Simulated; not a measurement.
# PrKP2, PBE: a self-consistent calculation at fixed positions

Program: an electronic-structure code (development build), plane waves with its own PAW datasets. The cell is a known structure type with other elements put in, then strained and with its atoms displaced. It was generated, and needn't be a real material.

## Input

Lengths are in Å, energies in eV and positions fractional. Keys for the starting density, mixing and convergence are left out.

```yaml
crystal:
  lattice:
    - [4.263019, -0.016026, -0.053676]
    - [-2.145388, 3.67322, 0.016393]
    - [-0.0857, -2.464805, 7.448301]
  atoms:
    - { symbol: Pr, position: [0.997666, 0.020759, 0.993344] }
    - { symbol: K, position: [0.540675, 0.019006, 0.482047] }
    - { symbol: P, position: [0.249548, 0.495234, 0.76982] }
    - { symbol: P, position: [0.712823, 0.465077, 0.236551] }
kpoints:
  mp_grid: { grid: [5, 5, 3], shift: [0.0, 0.0, 0.0] }
magnetization:
  spin_polarized: false
scf:
  occupations: { method: fermi_dirac }
  lower_state_search: "off"
hamiltonian:
  pseudopotentials: { kind: paw }
  xc: pbe
basis:
  ecutwfc: 420
```

## Result

- Free energy: -9985.3398 eV per cell, -2496.3349 eV per atom (its zero depends on the PAW datasets)
- Energy extrapolated to zero smearing: -9985.1970 eV per cell
- Valence electrons: 32
- k-points at the start of the run: 38
- Spin: not polarised

Electrons near each atom are the smooth valence density's integral over a sphere (radii in Å: Pr 1.40, K 1.40, P 1.39). The spheres may overlap, only waves up to 11 Å⁻¹ are summed, and the values aren't ionic charges.

| Atom | Electrons |
|---|---|
| Pr 1 | 10.31 |
| K 2 | 7.91 |
| P 3 | 4.29 |
| P 4 | 4.27 |

Long-wave Fourier components of the smooth valence density, as its integral over the cell times exp(-iG·r), in electrons:

| h k l | d, Å | Re | Im |
|---|---|---|---|
| 0 0 1 | 7.439 | 4.01 | -0.46 |
| 0 0 2 | 3.720 | 7.80 | 2.15 |
| 1 -1 0 | 3.658 | 1.20 | 1.84 |
| 0 1 -1 | 3.620 | 1.06 | 0.11 |
| 1 0 0 | 3.609 | 0.62 | 1.49 |
| 1 0 -1 | 3.514 | 7.29 | -2.95 |
| 1 -1 1 | 3.489 | 7.54 | 1.26 |
| 0 1 0 | 3.476 | 7.56 | -2.17 |
| 1 -1 -1 | 3.109 | 14.7 | -0.62 |
| 0 1 -2 | 3.072 | 14.1 | -2.30 |
| 1 0 1 | 3.033 | 14.2 | -0.06 |
| 1 0 -2 | 2.871 | 0.52 | 1.81 |
| 0 1 1 | 2.825 | -0.39 | -0.52 |
| 1 -1 2 | 2.821 | -0.59 | 0.79 |

This state isn't known to be the ground state.
